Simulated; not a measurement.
# SnI4, PBE: a self-consistent calculation at fixed positions

Program: an electronic-structure code (development build), plane waves with its own PAW datasets. The cell matches entry 1010043 of the Crystallography Open Database, at 1.013 times its volume per atom.

## Input

Lengths are in Å, energies in eV and positions fractional. Keys for the starting density, mixing and convergence are left out.

```yaml
crystal:
  lattice:
    - [6.145663, 0.0, 0.0]
    - [0.0, 6.145663, 0.0]
    - [0.0, 0.0, 6.145663]
  atoms:
    - { symbol: Sn, position: [0.0, 0.0, 0.0] }
    - { symbol: I, position: [0.25, 0.25, 0.25] }
    - { symbol: I, position: [0.75, 0.75, 0.25] }
    - { symbol: I, position: [0.25, 0.75, 0.75] }
    - { symbol: I, position: [0.75, 0.25, 0.75] }
kpoints:
  mp_grid: { grid: [3, 3, 3], shift: [0.0, 0.0, 0.0] }
magnetization:
  spin_polarized: false
scf:
  occupations: { method: fermi_dirac }
  lower_state_search: "off"
hamiltonian:
  pseudopotentials: { kind: paw }
  xc: pbe
basis:
  ecutwfc: 420
```

## Result

- Free energy: -36077.4027 eV per cell, -7215.4805 eV per atom (its zero depends on the PAW datasets)
- Energy extrapolated to zero smearing: -36077.4019 eV per cell
- Valence electrons: 82
- k-points at the start of the run: 4
- Spin: not polarised

Electrons near each atom are the smooth valence density's integral over a sphere (radii in Å: Sn 1.40, I 1.40). The spheres may overlap, only waves up to 11 Å⁻¹ are summed, and the values aren't ionic charges.

| Atom | Electrons |
|---|---|
| Sn 1 | 12.26 |
| I 2 | 15.10 |
| I 3 | 15.10 |
| I 4 | 15.10 |
| I 5 | 15.10 |

Long-wave Fourier components of the smooth valence density, as its integral over the cell times exp(-iG·r), in electrons:

| h k l | d, Å | Re | Im |
|---|---|---|---|
| 0 0 1 | 6.146 | 11.9 | 0.00 |
| 0 1 0 | 6.146 | 11.9 | 0.00 |
| 1 0 0 | 6.146 | 11.9 | 0.00 |
| 0 1 1 | 4.346 | 10.1 | 0.00 |
| 0 1 -1 | 4.346 | 10.1 | 0.00 |
| 1 0 1 | 4.346 | 10.1 | 0.00 |
| 1 0 -1 | 4.346 | 10.1 | 0.00 |
| 1 1 0 | 4.346 | 10.1 | 0.00 |
| 1 -1 0 | 4.346 | 10.1 | 0.00 |
| 1 1 1 | 3.548 | 9.20 | 46.1 |
| 1 1 -1 | 3.548 | 9.20 | -46.1 |
| 1 -1 1 | 3.548 | 9.20 | -46.1 |
| 1 -1 -1 | 3.548 | 9.20 | 46.1 |
| 0 0 2 | 3.073 | -32.9 | 0.00 |

This state isn't known to be the ground state.
